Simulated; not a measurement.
# ZrC, a composed functional: a self-consistent calculation at fixed positions

Program: an electronic-structure code (development build), plane waves with its own PAW datasets. The cell is a known structure type with other elements put in, then strained and with its atoms displaced. It was generated, and needn't be a real material.

## Input

Lengths are in Å, energies in eV and positions fractional. Keys for the starting density, mixing and convergence are left out.

```yaml
crystal:
  lattice:
    - [1.492869, 2.550415, 0.007337]
    - [-1.514966, 2.563172, -0.045062]
    - [0.051139, -0.021257, 2.890564]
  atoms:
    - { symbol: Zr, position: [0.952793, 0.002738, 0.05578] }
    - { symbol: C, position: [0.640829, 0.632028, 0.464024] }
kpoints:
  mp_grid: { grid: [7, 7, 6], shift: [0.0, 0.5, 0.5] }
magnetization:
  spin_polarized: false
scf:
  occupations: { method: fermi_dirac }
  lower_state_search: "off"
hamiltonian:
  pseudopotentials: { kind: paw }
  xc: { exchange: r2scan, correlation: pbesol }
basis:
  ecutwfc: 500
```

## Result

- Free energy: -4454.0485 eV per cell, -2227.0243 eV per atom (its zero depends on the PAW datasets)
- Energy extrapolated to zero smearing: -4454.0453 eV per cell
- Valence electrons: 16
- k-points at the start of the run: 147
- Spin: not polarised

Electrons near each atom are the smooth valence density's integral over a sphere (radii in Å: Zr 1.40, C 1.06). The spheres may overlap, only waves up to 11 Å⁻¹ are summed, and the values aren't ionic charges.

| Atom | Electrons |
|---|---|
| Zr 1 | 10.91 |
| C 2 | 4.23 |

Long-wave Fourier components of the smooth valence density, as its integral over the cell times exp(-iG·r), in electrons:

| h k l | d, Å | Re | Im |
|---|---|---|---|
| 0 0 1 | 2.889 | 2.90 | -2.57 |
| 0 1 0 | 2.601 | 3.56 | 1.53 |
| 1 0 0 | 2.582 | 3.42 | 3.16 |
| 1 1 0 | 2.557 | 4.45 | -0.76 |
| 0 1 -1 | 1.970 | 3.53 | -0.03 |
| 1 0 1 | 1.948 | 4.01 | -0.80 |
| 1 1 -1 | 1.929 | 2.91 | 2.76 |
| 1 0 -1 | 1.904 | 2.76 | 0.76 |
| 1 1 1 | 1.901 | 2.76 | 0.87 |
| 0 1 1 | 1.898 | 3.63 | -1.44 |
| 1 -1 0 | 1.503 | 1.74 | 0.38 |
| 1 2 0 | 1.488 | 1.60 | 0.58 |
| 2 1 0 | 1.478 | 1.45 | 0.92 |
| 0 0 2 | 1.444 | 1.20 | -0.55 |

This state isn't known to be the ground state.
